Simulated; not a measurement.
# Cu4Cl4Br2, a composed functional +U: a self-consistent calculation at fixed positions

Program: an electronic-structure code (development build), plane waves with its own PAW datasets. The cell is a known structure type with other elements put in, at an estimated volume. It was generated, and needn't be a real material.

## Input

Lengths are in Å, energies in eV and positions fractional. Keys for the starting density, mixing and convergence are left out.

```yaml
crystal:
  lattice:
    - [-4.086284, 5.250386, 0.0]
    - [4.086284, 0.0, 5.306791]
    - [4.086284, 5.250386, 0.0]
  atoms:
    - { symbol: Cu, position: [0.5, 0.0, 0.5] }
    - { symbol: Cu, position: [0.5, 0.0, 0.0] }
    - { symbol: Cu, position: [0.0, 0.5, 0.5] }
    - { symbol: Cu, position: [0.5, 0.5, 0.5] }
    - { symbol: Cl, position: [0.32431, 0.64862, 0.92569] }
    - { symbol: Cl, position: [0.92569, 0.85138, 0.32431] }
    - { symbol: Cl, position: [0.67569, 0.35138, 0.07431] }
    - { symbol: Cl, position: [0.07431, 0.14862, 0.67569] }
    - { symbol: Br, position: [0.625, 0.25, 0.625] }
    - { symbol: Br, position: [0.375, 0.75, 0.375] }
kpoints:
  mp_grid: { grid: [3, 4, 3], shift: [0.5, 0.0, 0.5] }
magnetization:
  spin_polarized: false
scf:
  occupations: { method: fermi_dirac }
  lower_state_search: "off"
hamiltonian:
  pseudopotentials: { kind: paw }
  xc: { exchange: { rpbe: 0.5, pbe: 0.5 }, correlation: pbesol }
  hubbard:
    projectors: all-electron-ortho-atomic
    sites: [{ species: Cu, l: d, u: 2.83, j: 0.51 }]
basis:
  ecutwfc: 420
```

## Result

- Free energy: -36453.5086 eV per cell, -3645.3509 eV per atom (its zero depends on the PAW datasets)
- Energy extrapolated to zero smearing: -36453.3705 eV per cell
- Valence electrons: 118
- k-points at the start of the run: 14
- Spin: not polarised

Electrons near each atom are the smooth valence density's integral over a sphere (radii in Å: Cu 1.40, Cl 1.28, Br 1.40). The spheres may overlap, only waves up to 11 Å⁻¹ are summed, and the values aren't ionic charges.

| Atom | Electrons |
|---|---|
| Cu 1 | 18.92 |
| Cu 2 | 18.92 |
| Cu 3 | 18.92 |
| Cu 4 | 18.92 |
| Cl 5 | 6.17 |
| Cl 6 | 6.17 |
| Cl 7 | 6.17 |
| Cl 8 | 6.17 |
| Br 9 | 6.92 |
| Br 10 | 6.92 |

Eigenvalues of the Hubbard occupation matrices (for one spin):

- Cu 1 3d: 0.91 0.99 0.99 0.99 1.00
- Cu 2 3d: 0.91 0.99 0.99 0.99 1.00
- Cu 3 3d: 0.91 0.99 0.99 0.99 1.00
- Cu 4 3d: 0.91 0.99 0.99 0.99 1.00

Long-wave Fourier components of the smooth valence density, as its integral over the cell times exp(-iG·r), in electrons:

| h k l | d, Å | Re | Im |
|---|---|---|---|
| 0 0 1 | 5.512 | -36.8 | 0.00 |
| 0 1 1 | 5.512 | 36.8 | 0.00 |
| 1 0 0 | 5.512 | -36.8 | 0.00 |
| 1 -1 0 | 5.512 | -36.8 | 0.00 |
| 1 1 1 | 3.732 | 6.88 | 0.00 |
| 1 -1 1 | 3.732 | -6.88 | 0.00 |
| 1 0 -1 | 3.238 | -6.07 | 0.00 |
| 1 -2 -1 | 3.238 | 6.07 | 0.00 |
| 0 1 2 | 3.225 | -21.9 | 0.00 |
| 2 -1 0 | 3.225 | 21.9 | 0.00 |
| 0 1 -1 | 3.102 | 16.9 | 0.00 |
| 0 2 1 | 3.102 | -16.9 | 0.00 |
| 1 1 0 | 3.102 | -16.9 | 0.00 |
| 1 -2 0 | 3.102 | -16.9 | 0.00 |

This state isn't known to be the ground state.
